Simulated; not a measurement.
# Nb4Hf6Ga6, PBE: a self-consistent calculation at fixed positions

Program: an electronic-structure code (development build), plane waves with its own PAW datasets. The cell is strained, with displaced atoms. It was generated, and needn't be a real material.

## Input

Lengths are in Å, energies in eV and positions fractional. Keys for the starting density, mixing and convergence are left out.

```yaml
crystal:
  lattice:
    - [3.920363, 6.774863, -0.009698]
    - [-3.890795, 6.757792, 0.012421]
    - [-0.015291, 0.001087, 5.372489]
  atoms:
    - { symbol: Nb, position: [0.331786, 0.343259, 0.014543] }
    - { symbol: Nb, position: [0.638016, 0.689603, 0.457839] }
    - { symbol: Nb, position: [0.666497, 0.673797, 0.998864] }
    - { symbol: Nb, position: [0.338798, 0.326834, 0.500238] }
    - { symbol: Hf, position: [0.244156, 0.764359, 0.263287] }
    - { symbol: Hf, position: [0.246183, 0.984865, 0.757285] }
    - { symbol: Hf, position: [0.004839, 0.23848, 0.23364] }
    - { symbol: Hf, position: [0.756305, 0.249141, 0.733462] }
    - { symbol: Hf, position: [0.754644, 0.003913, 0.232653] }
    - { symbol: Hf, position: [0.985791, 0.751208, 0.735773] }
    - { symbol: Ga, position: [0.586426, 0.411458, 0.237121] }
    - { symbol: Ga, position: [0.612806, 0.015195, 0.762914] }
    - { symbol: Ga, position: [0.982434, 0.624574, 0.221177] }
    - { symbol: Ga, position: [0.391011, 0.600381, 0.753152] }
    - { symbol: Ga, position: [0.395582, 0.998559, 0.265774] }
    - { symbol: Ga, position: [0.996207, 0.406135, 0.769668] }
kpoints:
  mp_grid: { grid: [3, 3, 4], shift: [0.0, 0.0, 0.0] }
magnetization:
  spin_polarized: false
scf:
  occupations: { method: fermi_dirac }
  lower_state_search: "off"
hamiltonian:
  pseudopotentials: { kind: paw }
  xc: pbe
basis:
  ecutwfc: 420
```

## Result

- Free energy: -135240.7580 eV per cell, -8452.5474 eV per atom (its zero depends on the PAW datasets)
- Energy extrapolated to zero smearing: -135240.6185 eV per cell
- Valence electrons: 286
- k-points at the start of the run: 19
- Spin: not polarised

Electrons near each atom are the smooth valence density's integral over a sphere (radii in Å: Nb 1.40, Hf 1.40, Ga 1.40). The spheres may overlap, only waves up to 11 Å⁻¹ are summed, and the values aren't ionic charges.

| Atom | Electrons |
|---|---|
| Nb 1 | 11.53 |
| Nb 2 | 11.60 |
| Nb 3 | 11.60 |
| Nb 4 | 11.46 |
| Hf 5 | 24.05 |
| Hf 6 | 23.96 |
| Hf 7 | 23.95 |
| Hf 8 | 23.99 |
| Hf 9 | 24.04 |
| Hf 10 | 24.03 |
| Ga 11 | 12.59 |
| Ga 12 | 12.61 |
| Ga 13 | 12.58 |
| Ga 14 | 12.55 |
| Ga 15 | 12.73 |
| Ga 16 | 12.49 |

Long-wave Fourier components of the smooth valence density, as its integral over the cell times exp(-iG·r), in electrons:

| h k l | d, Å | Re | Im |
|---|---|---|---|
| 1 0 0 | 6.778 | 11.6 | 1.07 |
| 1 1 0 | 6.766 | 15.4 | 0.92 |
| 0 1 0 | 6.752 | 16.2 | 4.25 |
| 0 0 1 | 5.372 | 4.33 | -3.37 |
| 1 0 -1 | 4.220 | 5.87 | 0.24 |
| 0 1 1 | 4.215 | -0.59 | -5.67 |
| 1 1 1 | 4.208 | -8.81 | 0.34 |
| 1 1 -1 | 4.207 | -1.17 | -1.25 |
| 1 0 1 | 4.201 | 2.60 | 6.66 |
| 0 1 -1 | 4.194 | -3.61 | -0.14 |
| 2 1 0 | 3.914 | -38.0 | -3.38 |
| 1 -1 0 | 3.905 | -27.8 | -0.45 |
| 1 2 0 | 3.899 | -24.2 | -4.80 |
| 2 0 0 | 3.389 | -20.6 | 5.03 |

This state isn't known to be the ground state.
